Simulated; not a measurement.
# PtTe6Ca, ωPBEh: a self-consistent calculation at fixed positions

Program: an electronic-structure code (development build), plane waves with its own PAW datasets. The cell is a known structure type with other elements put in, then strained and with its atoms displaced. It was generated, and needn't be a real material.

## Input

Lengths are in Å, energies in eV and positions fractional. Keys for the starting density, mixing and convergence are left out.

```yaml
crystal:
  lattice:
    - [6.862259, -0.000689, 0.014607]
    - [-3.431726, 5.924512, 0.007274]
    - [-3.417595, 1.990894, 6.447345]
  atoms:
    - { symbol: Pt, position: [0.002149, 0.999363, 0.006109] }
    - { symbol: Te, position: [0.242077, 0.088688, 0.797333] }
    - { symbol: Te, position: [0.901299, 0.358316, 0.789989] }
    - { symbol: Te, position: [0.636485, 0.753142, 0.785147] }
    - { symbol: Te, position: [0.754469, 0.903788, 0.212276] }
    - { symbol: Te, position: [0.092761, 0.643574, 0.205687] }
    - { symbol: Te, position: [0.351154, 0.245263, 0.207456] }
    - { symbol: Ca, position: [0.500478, 0.498734, 0.499805] }
kpoints:
  mp_grid: { grid: [2, 2, 2], shift: [0, 0, 0] }
magnetization:
  spin_polarized: false
scf:
  occupations: { method: fermi_dirac }
hamiltonian:
  pseudopotentials: { kind: paw }
  xc: wpbeh
basis:
  ecutwfc: 420
```

## Result

The hybrid ran on the mesh above. Its free energy and density were then corrected to a 3×3×3 mesh, by adding the change that a PBE run showed between the two meshes.

- Free energy: -56215.5364 eV per cell, -7026.9421 eV per atom (its zero depends on the PAW datasets)
- Valence electrons: 124
- k-points at the start of the run: 8
- Spin: not polarised

Electrons near each atom are the smooth valence density's integral over a sphere (radii in Å: Pt 1.40, Te 1.40, Ca 1.40). The spheres may overlap, only waves up to 11 Å⁻¹ are summed, and the values aren't ionic charges.

| Atom | Electrons |
|---|---|
| Pt 1 | 17.77 |
| Te 2 | 14.10 |
| Te 3 | 14.09 |
| Te 4 | 14.06 |
| Te 5 | 14.11 |
| Te 6 | 14.12 |
| Te 7 | 14.13 |
| Ca 8 | 8.59 |

Long-wave Fourier components of the smooth valence density, as its integral over the cell times exp(-iG·r), in electrons:

| h k l | d, Å | Re | Im |
|---|---|---|---|
| 0 0 1 | 6.450 | 28.9 | -0.59 |
| 1 0 0 | 5.686 | 13.7 | -0.38 |
| 1 -1 -1 | 5.675 | 12.9 | 0.38 |
| 0 1 0 | 5.657 | 13.6 | 0.64 |
| 1 -1 0 | 5.064 | 32.4 | -0.46 |
| 0 1 1 | 5.063 | 32.1 | -1.17 |
| 1 0 -1 | 5.047 | 33.1 | -0.34 |
| 1 0 1 | 3.762 | 13.5 | -2.58 |
| 1 -1 -2 | 3.748 | 12.4 | -0.24 |
| 0 1 -1 | 3.738 | 13.8 | 0.23 |
| 2 -1 -1 | 3.431 | -10.5 | -0.88 |
| 1 -2 -1 | 3.423 | -12.1 | -0.25 |
| 1 1 0 | 3.423 | -10.4 | -1.20 |
| 0 1 2 | 3.247 | 5.75 | -0.68 |

This state isn't known to be the ground state.
